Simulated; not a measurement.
# Ba4H4N8, PBE: a self-consistent calculation at fixed positions

Program: an electronic-structure code (development build), plane waves with its own PAW datasets. The cell is a known structure type with other elements put in, then strained and with its atoms displaced. It was generated, and needn't be a real material.

## Input

Lengths are in Å, energies in eV and positions fractional. Keys for the starting density, mixing and convergence are left out.

```yaml
crystal:
  lattice:
    - [5.266743, -0.002475, 0.089687]
    - [2.63588, -5.502117, 0.131873]
    - [-0.121379, 0.116215, -6.964804]
  atoms:
    - { symbol: Ba, position: [0.330372, 0.345883, 0.943623] }
    - { symbol: Ba, position: [0.162242, 0.672047, 0.423524] }
    - { symbol: Ba, position: [0.675998, 0.673591, 0.063176] }
    - { symbol: Ba, position: [0.832416, 0.337928, 0.552324] }
    - { symbol: H, position: [0.047338, 0.914336, 0.881464] }
    - { symbol: H, position: [0.465479, 0.108576, 0.370008] }
    - { symbol: H, position: [0.964711, 0.099877, 0.133151] }
    - { symbol: H, position: [0.542303, 0.903683, 0.643413] }
    - { symbol: "N", position: [0.3868, 0.196503, 0.587698] }
    - { symbol: "N", position: [0.113288, 0.805926, 0.080441] }
    - { symbol: "N", position: [0.593075, 0.809173, 0.421913] }
    - { symbol: "N", position: [0.89299, 0.208172, 0.924944] }
    - { symbol: "N", position: [0.354791, 0.796906, 0.75953] }
    - { symbol: "N", position: [0.147247, 0.203605, 0.263123] }
    - { symbol: "N", position: [0.647726, 0.20958, 0.244038] }
    - { symbol: "N", position: [0.869503, 0.788306, 0.752157] }
kpoints:
  mp_grid: { grid: [4, 4, 3], shift: [0.0, 0.0, 0.0] }
magnetization:
  spin_polarized: false
scf:
  occupations: { method: fermi_dirac }
  lower_state_search: "off"
hamiltonian:
  pseudopotentials: { kind: paw }
  xc: pbe
basis:
  ecutwfc: 420
```

## Result

- Free energy: -26915.7176 eV per cell, -1682.2323 eV per atom (its zero depends on the PAW datasets)
- Energy extrapolated to zero smearing: -26915.4913 eV per cell
- Valence electrons: 84
- k-points at the start of the run: 26
- Spin: not polarised

Electrons near each atom are the smooth valence density's integral over a sphere (radii in Å: Ba 1.40, H 0.66, N 1.02). The spheres may overlap, only waves up to 11 Å⁻¹ are summed, and the values aren't ionic charges.

| Atom | Electrons |
|---|---|
| Ba 1 | 7.52 |
| Ba 2 | 7.51 |
| Ba 3 | 7.53 |
| Ba 4 | 7.53 |
| H 5 | 0.52 |
| H 6 | 0.51 |
| H 7 | 0.52 |
| H 8 | 0.50 |
| N 9 | 4.50 |
| N 10 | 4.57 |
| N 11 | 4.50 |
| N 12 | 4.51 |
| N 13 | 4.43 |
| N 14 | 4.45 |
| N 15 | 4.48 |
| N 16 | 4.42 |

Long-wave Fourier components of the smooth valence density, as its integral over the cell times exp(-iG·r), in electrons:

| h k l | d, Å | Re | Im |
|---|---|---|---|
| 0 0 1 | 6.959 | 0.61 | -1.31 |
| 0 1 0 | 5.499 | -0.88 | 0.36 |
| 1 1 0 | 4.748 | 0.02 | -0.40 |
| 1 0 0 | 4.748 | 0.61 | -0.59 |
| 0 1 -1 | 4.384 | 1.65 | 0.72 |
| 0 1 1 | 4.248 | -2.58 | 0.63 |
| 1 1 -1 | 4.007 | 4.06 | 1.52 |
| 1 0 -1 | 3.954 | 2.90 | 0.28 |
| 1 0 1 | 3.892 | 3.26 | -0.18 |
| 1 1 1 | 3.843 | 4.50 | 0.18 |
| 0 0 2 | 3.479 | 5.22 | 1.15 |
| 1 2 0 | 3.008 | -0.32 | -0.75 |
| 1 -1 0 | 3.008 | -0.76 | -0.50 |
| 0 1 -2 | 2.984 | -5.92 | -0.15 |

This state isn't known to be the ground state.
